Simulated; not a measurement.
# Er7Te2Ni2, PBE: a self-consistent calculation at fixed positions

Program: an electronic-structure code (development build), plane waves with its own PAW datasets. The cell is a crystal's, with a point defect. It was generated, and needn't be a real material.

## Input

Lengths are in Å, energies in eV and positions fractional. Keys for the starting density, mixing and convergence are left out.

```yaml
crystal:
  lattice:
    - [-0.00723, 3.881737, 0.025676]
    - [7.756634, -1.923753, 4.697655]
    - [7.861215, 1.894842, -4.879456]
  atoms:
    - { symbol: Er, position: [0.340689, 0.82845, 0.180052] }
    - { symbol: Er, position: [0.948855, 0.110632, 0.265542] }
    - { symbol: Er, position: [0.970891, 0.754529, 0.873275] }
    - { symbol: Er, position: [0.581998, 0.728802, 0.539959] }
    - { symbol: Er, position: [0.576222, 0.415532, 0.28828] }
    - { symbol: Er, position: [0.740445, 0.103627, 0.622817] }
    - { symbol: Te, position: [0.737198, 0.375751, 0.917231] }
    - { symbol: Er, position: [0.088526, 0.091103, 0.905664] }
    - { symbol: Te, position: [0.008824, 0.475185, 0.517484] }
    - { symbol: Ni, position: [0.229624, 0.992883, 0.486111] }
    - { symbol: Ni, position: [0.27491, 0.520564, 0.009388] }
kpoints:
  mp_grid: { grid: [5, 3, 2], shift: [0.5, 0.0, 0.5] }
magnetization:
  spin_polarized: false
scf:
  occupations: { method: fermi_dirac }
  lower_state_search: "off"
hamiltonian:
  pseudopotentials: { kind: paw }
  xc: pbe
basis:
  ecutwfc: 420
```

## Result

- Free energy: -110246.2901 eV per cell, -10022.3900 eV per atom (its zero depends on the PAW datasets)
- Energy extrapolated to zero smearing: -110244.3692 eV per cell
- Valence electrons: 222
- k-points at the start of the run: 15
- Spin: not polarised

Electrons near each atom are the smooth valence density's integral over a sphere (radii in Å: Er 1.40, Te 1.40, Ni 1.38). The spheres may overlap, only waves up to 11 Å⁻¹ are summed, and the values aren't ionic charges.

| Atom | Electrons |
|---|---|
| Er 1 | 20.00 |
| Er 2 | 20.11 |
| Er 3 | 20.05 |
| Er 4 | 19.99 |
| Er 5 | 19.98 |
| Er 6 | 20.12 |
| Te 7 | 14.14 |
| Er 8 | 20.10 |
| Te 9 | 14.26 |
| Ni 10 | 17.63 |
| Ni 11 | 17.52 |

Long-wave Fourier components of the smooth valence density, as the integral over the cell of the density times exp(-iG·r), in electrons:

| h k l | d, Å | Re | Im |
|---|---|---|---|
| 0 0 1 | 8.264 | -3.21 | -7.01 |
| 0 1 0 | 8.095 | 14.3 | 2.22 |
| 0 1 1 | 7.807 | -22.5 | 6.74 |
| 0 1 -1 | 4.800 | -10.7 | -4.87 |
| 0 1 2 | 4.621 | -3.17 | 7.01 |
| 0 2 1 | 4.532 | 14.2 | -3.31 |
| 0 0 2 | 4.132 | 26.8 | 14.2 |
| 0 2 0 | 4.047 | 21.6 | -10.4 |
| 0 2 2 | 3.904 | 17.0 | -6.09 |
| 1 -1 0 | 3.770 | 3.67 | 5.02 |
| 1 0 1 | 3.764 | 1.14 | -0.12 |
| 1 0 0 | 3.615 | 16.5 | -1.58 |
| 1 -1 1 | 3.582 | 12.1 | -10.1 |
| 1 -1 -1 | 3.296 | 3.17 | -8.26 |

This state isn't known to be the ground state. Spin polarisation was switched off, and a magnetic state may lie much lower.
